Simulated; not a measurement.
# Ir6Sr2, PBE: a self-consistent calculation at fixed positions

Program: an electronic-structure code (development build), plane waves with its own PAW datasets. The cell is a known structure type with other elements put in, at an estimated volume. It was generated, and needn't be a real material.

## Input

Lengths are in Å, energies in eV and positions fractional. Keys for the starting density, mixing and convergence are left out.

```yaml
crystal:
  lattice:
    - [3.902022, 0.0, 0.0]
    - [0.0, 7.804044, 0.0]
    - [0.0, 0.0, 3.902022]
  atoms:
    - { symbol: Ir, position: [0.0, 0.25, 0.5], spin: 1, spin_axis: [-0.43301, 0.56798, -0.69993] }
    - { symbol: Ir, position: [0.0, 0.75, 0.5], spin: 1, spin_axis: [-0.99632, -0.00407, -0.08563] }
    - { symbol: Ir, position: [0.5, 0.0, 0.5], spin: 1, spin_axis: [0.46744, -0.73906, -0.48507] }
    - { symbol: Ir, position: [0.5, 0.5, 0.5], spin: 1, spin_axis: [0.00979, 0.68467, 0.72878] }
    - { symbol: Ir, position: [0.5, 0.25, 0.0], spin: 1, spin_axis: [0.54092, 0.69694, 0.47083] }
    - { symbol: Ir, position: [0.5, 0.75, 0.0], spin: 1, spin_axis: [-0.54353, -0.24419, 0.80308] }
    - { symbol: Sr, position: [0.0, 0.0, 0.0] }
    - { symbol: Sr, position: [0.0, 0.5, 0.0] }
kpoints:
  mp_grid: { grid: [5, 3, 5], shift: [0.5, 0.0, 0.5] }
magnetization:
  noncollinear: true
  spin_orbit: false
scf:
  occupations: { method: fermi_dirac }
hamiltonian:
  pseudopotentials: { kind: paw }
  xc: pbe
basis:
  ecutwfc: 420
```

## Result

- Free energy: -78694.2465 eV per cell, -9836.7808 eV per atom (its zero depends on the PAW datasets)
- Energy extrapolated to zero smearing: -78694.1392 eV per cell
- Valence electrons: 122
- k-points at the start of the run: 27
- Spin: spinor wavefunctions, with every site's spin moment under 0.01 μB

Electrons near each atom are the smooth valence density's integral over a sphere (radii in Å: Ir 1.40, Sr 1.40). The spheres may overlap, only waves up to 11 Å⁻¹ are summed, and the values aren't ionic charges.

| Atom | Electrons |
|---|---|
| Ir 1 | 16.21 |
| Ir 2 | 16.21 |
| Ir 3 | 16.22 |
| Ir 4 | 16.22 |
| Ir 5 | 16.21 |
| Ir 6 | 16.21 |
| Sr 7 | 8.96 |
| Sr 8 | 8.96 |

Long-wave Fourier components of the smooth valence density, as its integral over the cell times exp(-iG·r), in electrons:

| h k l | d, Å | Re | Im |
|---|---|---|---|
| 0 0 1 | 3.902 | -12.0 | 0.00 |
| 0 2 0 | 3.902 | -12.0 | 0.00 |
| 1 0 0 | 3.902 | -12.0 | 0.00 |
| 0 2 1 | 2.759 | -9.85 | 0.00 |
| 0 2 -1 | 2.759 | -9.85 | 0.00 |
| 1 0 1 | 2.759 | -9.84 | 0.00 |
| 1 0 -1 | 2.759 | -9.84 | 0.00 |
| 1 2 0 | 2.759 | -9.85 | 0.00 |
| 1 -2 0 | 2.759 | -9.85 | 0.00 |
| 1 2 1 | 2.253 | 47.7 | 0.00 |
| 1 2 -1 | 2.253 | 47.7 | 0.00 |
| 1 -2 1 | 2.253 | 47.7 | 0.00 |
| 1 -2 -1 | 2.253 | 47.7 | 0.00 |
| 0 0 2 | 1.951 | 36.8 | 0.00 |

This state isn't known to be the ground state.
